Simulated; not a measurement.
# PY, r2SCAN: a self-consistent calculation at fixed positions

Program: an electronic-structure code (development build), plane waves with its own PAW datasets. The cell is a known structure type with other elements put in, at an estimated volume, with no exact symmetry. It was generated, and needn't be a real material.

## Input

Lengths are in Å, energies in eV and positions fractional. Keys for the starting density, mixing and convergence are left out.

```yaml
crystal:
  lattice:
    - [-0.00612807, 2.82347468, 2.83661107]
    - [2.82065889, -0.00077738, 2.83126038]
    - [2.82588595, 2.82335105, -0.00600444]
  atoms:
    - { symbol: P, position: [0.939069, 0.021399, 0.91146] }
    - { symbol: "Y", position: [0.492394, 0.443054, 0.526688] }
kpoints:
  mp_grid: { grid: [6, 6, 6], shift: [0.0, 0.5, 0.5] }
magnetization:
  spin_polarized: false
scf:
  occupations: { method: methfessel_paxton, width: 0.0357 }
  lower_state_search: "off"
hamiltonian:
  pseudopotentials: { kind: paw }
  xc: r2scan
basis:
  ecutwfc: 500
```

## Result

- Free energy: -4621.8011 eV per cell, -2310.9006 eV per atom (its zero depends on the PAW datasets)
- Energy extrapolated to zero smearing: -4621.8011 eV per cell
- Valence electrons: 16
- k-points at the start of the run: 108
- Spin: not polarised

Electrons near each atom are the smooth valence density's integral over a sphere (radii in Å: P 1.39, Y 1.40). The spheres may overlap, only waves up to 11 Å⁻¹ are summed, and the values aren't ionic charges.

| Atom | Electrons |
|---|---|
| P 1 | 4.81 |
| Y 2 | 9.00 |

Long-wave Fourier components of the smooth valence density, as its integral over the cell times exp(-iG·r), in electrons:

| h k l | d, Å | Re | Im |
|---|---|---|---|
| 1 0 0 | 3.271 | -3.67 | 0.58 |
| 0 0 1 | 3.271 | -3.79 | 2.19 |
| 0 1 0 | 3.263 | -3.16 | -2.34 |
| 1 1 1 | 3.262 | -4.05 | 0.28 |
| 1 1 0 | 2.837 | 6.15 | 2.35 |
| 0 1 1 | 2.826 | 6.31 | 1.62 |
| 1 0 1 | 2.824 | 5.67 | 0.78 |
| 1 0 -1 | 2.006 | 3.11 | 0.56 |
| 0 1 -1 | 2.002 | 2.65 | 1.21 |
| 2 1 1 | 2.001 | 2.77 | 1.06 |
| 1 2 1 | 1.998 | 2.59 | 1.78 |
| 1 -1 0 | 1.998 | 2.88 | -0.69 |
| 1 1 2 | 1.997 | 2.84 | 0.48 |
| 1 1 -1 | 1.711 | -1.76 | -1.10 |

This state isn't known to be the ground state.
